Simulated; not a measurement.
# HgNa4P2, a composed functional: a self-consistent calculation at fixed positions

Program: an electronic-structure code (development build), plane waves with its own PAW datasets. The cell is a crystal's, with a point defect. It was generated, and needn't be a real material.

## Input

Lengths are in Å, energies in eV and positions fractional. Keys for the starting density, mixing and convergence are left out.

```yaml
crystal:
  lattice:
    - [4.807372, -0.044897, 0.040645]
    - [-2.442568, 4.608639, 0.018782]
    - [0.094763, -2.980977, 8.461909]
  atoms:
    - { symbol: Hg, position: [0.180689, 0.389849, 0.635945] }
    - { symbol: Na, position: [0.81306, 0.586292, 0.383452] }
    - { symbol: Na, position: [0.044603, 0.992404, 0.000457] }
    - { symbol: P, position: [0.093226, 0.180444, 0.258302] }
    - { symbol: P, position: [0.915122, 0.831348, 0.716679] }
    - { symbol: Na, position: [0.417102, 0.843809, 0.233599] }
    - { symbol: Na, position: [0.612515, 0.159519, 0.797025] }
kpoints:
  mp_grid: { grid: [4, 4, 2], shift: [0.0, 0.0, 0.5] }
magnetization:
  spin_polarized: false
scf:
  occupations: { method: cold, width: 0.0269 }
  lower_state_search: "off"
hamiltonian:
  pseudopotentials: { kind: paw }
  xc: { exchange: r2scan, correlation: pbe }
basis:
  ecutwfc: 500
```

## Result

- Free energy: -21299.2377 eV per cell, -3042.7482 eV per atom (its zero depends on the PAW datasets)
- Energy extrapolated to zero smearing: -21299.2375 eV per cell
- Valence electrons: 66
- k-points at the start of the run: 16
- Spin: not polarised

Electrons near each atom are the smooth valence density's integral over a sphere (radii in Å: Hg 1.40, Na 1.40, P 1.39). The spheres may overlap, only waves up to 11 Å⁻¹ are summed, and the values aren't ionic charges.

| Atom | Electrons |
|---|---|
| Hg 1 | 18.42 |
| Na 2 | 8.25 |
| Na 3 | 8.69 |
| P 4 | 4.38 |
| P 5 | 4.32 |
| Na 6 | 8.28 |
| Na 7 | 8.28 |

Long-wave Fourier components of the smooth valence density, as its integral over the cell times exp(-iG·r), in electrons:

| h k l | d, Å | Re | Im |
|---|---|---|---|
| 0 0 1 | 8.486 | -8.04 | 7.86 |
| 0 1 -1 | 4.499 | 5.14 | 7.54 |
| 0 1 0 | 4.338 | 0.23 | -6.01 |
| 0 0 2 | 4.243 | -13.7 | -6.41 |
| 1 -1 0 | 4.225 | 3.90 | 6.53 |
| 1 0 0 | 4.184 | 9.91 | -8.26 |
| 1 -1 1 | 4.073 | -7.37 | -4.70 |
| 1 0 -1 | 3.983 | -5.71 | -1.20 |
| 0 1 -2 | 3.689 | 5.68 | -4.32 |
| 1 0 1 | 3.558 | 1.69 | 6.00 |
| 1 -1 -1 | 3.546 | 7.90 | -7.89 |
| 0 1 1 | 3.438 | 36.0 | -2.15 |
| 1 -1 2 | 3.291 | 34.9 | -11.6 |
| 1 0 -2 | 3.216 | 33.6 | 5.44 |

This state isn't known to be the ground state.
